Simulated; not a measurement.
# Sc3SnBLaGe2Si2, revPBE: a self-consistent calculation at fixed positions

Program: an electronic-structure code (development build), plane waves with its own PAW datasets. The cell is a stack of two films. It was generated, and needn't be a real material.

## Input

Lengths are in Å, energies in eV and positions fractional. Keys for the starting density, mixing and convergence are left out.

```yaml
crystal:
  lattice:
    - [4.41, 0.037805, 0.01123]
    - [0.037805, 4.339736, 0.022285]
    - [0.028141, 0.055843, 10.817042]
  atoms:
    - { symbol: Sc, position: [0.953959, 0.572077, 0.34758] }
    - { symbol: Sc, position: [0.516478, 0.094034, 0.334027] }
    - { symbol: Sc, position: [0.011101, 0.085105, 0.122132] }
    - { symbol: Sn, position: [0.560563, 0.561611, 0.092449] }
    - { symbol: B, position: [0.023965, 0.05664, 0.335445] }
    - { symbol: La, position: [0.355387, 0.854973, 0.786647] }
    - { symbol: Ge, position: [0.848496, 0.854268, 0.571799] }
    - { symbol: Ge, position: [0.37377, 0.349572, 0.517845] }
    - { symbol: Si, position: [0.799451, 0.372989, 0.906543] }
    - { symbol: Si, position: [0.873516, 0.347067, 0.700159] }
kpoints:
  mp_grid: { grid: [4, 4, 2], shift: [0.5, 0.0, 0.0] }
magnetization:
  spin_polarized: false
scf:
  occupations: { method: fermi_dirac }
  lower_state_search: "off"
hamiltonian:
  pseudopotentials: { kind: paw }
  xc: revpbe
basis:
  ecutwfc: 420
```

## Result

- Free energy: -28735.2166 eV per cell, -2873.5217 eV per atom (its zero depends on the PAW datasets)
- Energy extrapolated to zero smearing: -28735.1202 eV per cell
- Valence electrons: 97
- k-points at the start of the run: 16
- Spin: not polarised

Electrons near each atom are the smooth valence density's integral over a sphere (radii in Å: Sc 1.40, Sn 1.40, B 1.15, La 1.40, Ge 1.40, Si 1.40). The spheres may overlap, only waves up to 11 Å⁻¹ are summed, and the values aren't ionic charges.

| Atom | Electrons |
|---|---|
| Sc 1 | 9.88 |
| Sc 2 | 9.99 |
| Sc 3 | 9.57 |
| Sn 4 | 12.43 |
| B 5 | 3.02 |
| La 6 | 8.23 |
| Ge 7 | 12.93 |
| Ge 8 | 12.91 |
| Si 9 | 3.49 |
| Si 10 | 3.40 |

Long-wave Fourier components of the smooth valence density, as its integral over the cell times exp(-iG·r), in electrons:

| h k l | d, Å | Re | Im |
|---|---|---|---|
| 0 0 1 | 10.816 | -15.5 | -11.9 |
| 0 0 2 | 5.408 | 7.64 | -8.99 |
| 1 0 0 | 4.410 | -2.91 | 6.02 |
| 0 1 0 | 4.339 | 0.17 | -0.47 |
| 1 0 1 | 4.090 | 0.55 | -0.37 |
| 1 0 -1 | 4.076 | -5.60 | 2.61 |
| 0 1 1 | 4.041 | -10.3 | 5.12 |
| 0 1 -1 | 4.013 | 4.50 | -0.49 |
| 0 0 3 | 3.606 | -4.92 | -6.31 |
| 1 0 2 | 3.426 | 2.06 | -0.37 |
| 1 0 -2 | 3.409 | -10.5 | 3.53 |
| 0 1 2 | 3.401 | -5.17 | -3.88 |
| 0 1 -2 | 3.368 | -12.9 | -3.01 |
| 1 1 0 | 3.120 | -1.39 | 7.88 |

This state isn't known to be the ground state.
